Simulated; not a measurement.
# Mn12Pt12Sb12, a composed functional: a self-consistent calculation at fixed positions

Program: an electronic-structure code (development build), plane waves with its own PAW datasets. The cell is a slab in vacuum. It was generated, and needn't be a real material.

## Input

Lengths are in Å, energies in eV and positions fractional. Keys for the starting density, mixing and convergence are left out.

```yaml
crystal:
  lattice:
    - [6.824994, 0.0, 0.0]
    - [-3.375774, -6.197889, 0.0]
    - [0.0, 0.0, 25.240237]
  atoms:
    - { symbol: Mn, position: [0.989835, 0.590655, 0.115282] }
    - { symbol: Mn, position: [0.989173, 0.584729, 0.267228] }
    - { symbol: Mn, position: [0.022154, 0.632581, 0.424243] }
    - { symbol: Mn, position: [0.997345, 0.63156, 0.58358] }
    - { symbol: Mn, position: [0.416883, 0.445066, 0.114174] }
    - { symbol: Mn, position: [0.424696, 0.447066, 0.26993] }
    - { symbol: Mn, position: [0.430016, 0.469873, 0.42302] }
    - { symbol: Mn, position: [0.446131, 0.487527, 0.583587] }
    - { symbol: Mn, position: [0.581905, 0.029113, 0.118467] }
    - { symbol: Mn, position: [0.577719, 0.017158, 0.273109] }
    - { symbol: Mn, position: [0.59112, 0.040319, 0.424324] }
    - { symbol: Mn, position: [0.591137, 0.053279, 0.583106] }
    - { symbol: Pt, position: [0.006214, 0.271744, 0.037983] }
    - { symbol: Pt, position: [0.003531, 0.279647, 0.195557] }
    - { symbol: Pt, position: [0.997882, 0.288713, 0.350693] }
    - { symbol: Pt, position: [0.021253, 0.318817, 0.503625] }
    - { symbol: Pt, position: [0.725974, 0.748374, 0.039148] }
    - { symbol: Pt, position: [0.749134, 0.758396, 0.197787] }
    - { symbol: Pt, position: [0.752754, 0.78195, 0.343312] }
    - { symbol: Pt, position: [0.742707, 0.780326, 0.503753] }
    - { symbol: Pt, position: [0.246908, 0.01692, 0.043664] }
    - { symbol: Pt, position: [0.267244, 0.022512, 0.190757] }
    - { symbol: Pt, position: [0.253868, 0.038667, 0.348646] }
    - { symbol: Pt, position: [0.254948, 0.041829, 0.504126] }
    - { symbol: Sb, position: [0.999414, 0.022785, 0.115918] }
    - { symbol: Sb, position: [0.005475, 0.026912, 0.270878] }
    - { symbol: Sb, position: [0.00679, 0.04633, 0.426654] }
    - { symbol: Sb, position: [0.990642, 0.039254, 0.584902] }
    - { symbol: Sb, position: [0.672413, 0.339538, 0.039179] }
    - { symbol: Sb, position: [0.676377, 0.359093, 0.193355] }
    - { symbol: Sb, position: [0.674584, 0.377018, 0.352474] }
    - { symbol: Sb, position: [0.668335, 0.372081, 0.503456] }
    - { symbol: Sb, position: [0.34048, 0.673509, 0.038371] }
    - { symbol: Sb, position: [0.342467, 0.680925, 0.189549] }
    - { symbol: Sb, position: [0.339833, 0.705649, 0.350535] }
    - { symbol: Sb, position: [0.347225, 0.693929, 0.506487] }
kpoints:
  mp_grid: { grid: [3, 3, 1], shift: [0.0, 0.5, 0.0] }
magnetization:
  spin_polarized: false
scf:
  occupations: { method: gaussian, width: 0.0251 }
  lower_state_search: "off"
hamiltonian:
  pseudopotentials: { kind: paw }
  xc: { exchange: { rpbe: 0.51, pbe: 0.49 }, correlation: lda }
basis:
  ecutwfc: 420
```

## Result

- Free energy: -277129.6714 eV per cell, -7698.0464 eV per atom (its zero depends on the PAW datasets)
- Energy extrapolated to zero smearing: -277129.6572 eV per cell
- Valence electrons: 576
- k-points at the start of the run: 5
- Spin: not polarised

Electrons near each atom are the smooth valence density's integral over a sphere (radii in Å: Mn 1.40, Pt 1.40, Sb 1.40). The spheres may overlap, only waves up to 11 Å⁻¹ are summed, and the values aren't ionic charges.

| Atom | Electrons |
|---|---|
| Mn 1 | 14.15 |
| Mn 2 | 14.16 |
| Mn 3 | 14.16 |
| Mn 4 | 13.93 |
| Mn 5 | 14.21 |
| Mn 6 | 14.15 |
| Mn 7 | 14.22 |
| Mn 8 | 13.97 |
| Mn 9 | 14.19 |
| Mn 10 | 14.12 |
| Mn 11 | 14.15 |
| Mn 12 | 13.96 |
| Pt 13 | 17.00 |
| Pt 14 | 17.16 |
| Pt 15 | 17.12 |
| Pt 16 | 17.11 |
| Pt 17 | 17.01 |
| Pt 18 | 17.14 |
| Pt 19 | 17.14 |
| Pt 20 | 17.14 |
| Pt 21 | 16.98 |
| Pt 22 | 17.10 |
| Pt 23 | 17.14 |
| Pt 24 | 17.05 |
| Sb 25 | 13.40 |
| Sb 26 | 13.45 |
| Sb 27 | 13.40 |
| Sb 28 | 13.12 |
| Sb 29 | 13.20 |
| Sb 30 | 13.36 |
| Sb 31 | 13.32 |
| Sb 32 | 13.26 |
| Sb 33 | 13.27 |
| Sb 34 | 13.31 |
| Sb 35 | 13.30 |
| Sb 36 | 13.37 |

Long-wave Fourier components of the smooth valence density, as its integral over the cell times exp(-iG·r), in electrons:

| h k l | d, Å | Re | Im |
|---|---|---|---|
| 0 0 1 | 25.240 | -89.8 | -260 |
| 0 0 2 | 12.620 | 77.8 | -65.6 |
| 0 0 3 | 8.413 | -33.6 | -24.7 |
| 0 0 4 | 6.310 | 16.0 | -75.6 |
| 0 1 0 | 6.198 | 10.0 | -2.71 |
| 0 1 1 | 6.019 | -6.18 | -7.67 |
| 0 1 -1 | 6.019 | 0.02 | 2.71 |
| 1 0 0 | 5.994 | 15.6 | 4.06 |
| 1 -1 0 | 5.964 | 20.9 | 8.05 |
| 1 0 1 | 5.832 | -3.12 | -9.39 |
| 1 0 -1 | 5.832 | -4.03 | 5.69 |
| 1 -1 1 | 5.804 | -2.06 | -9.59 |
| 1 -1 -1 | 5.804 | -6.01 | 6.25 |
| 0 1 2 | 5.563 | -1.00 | -0.73 |

This state isn't known to be the ground state.
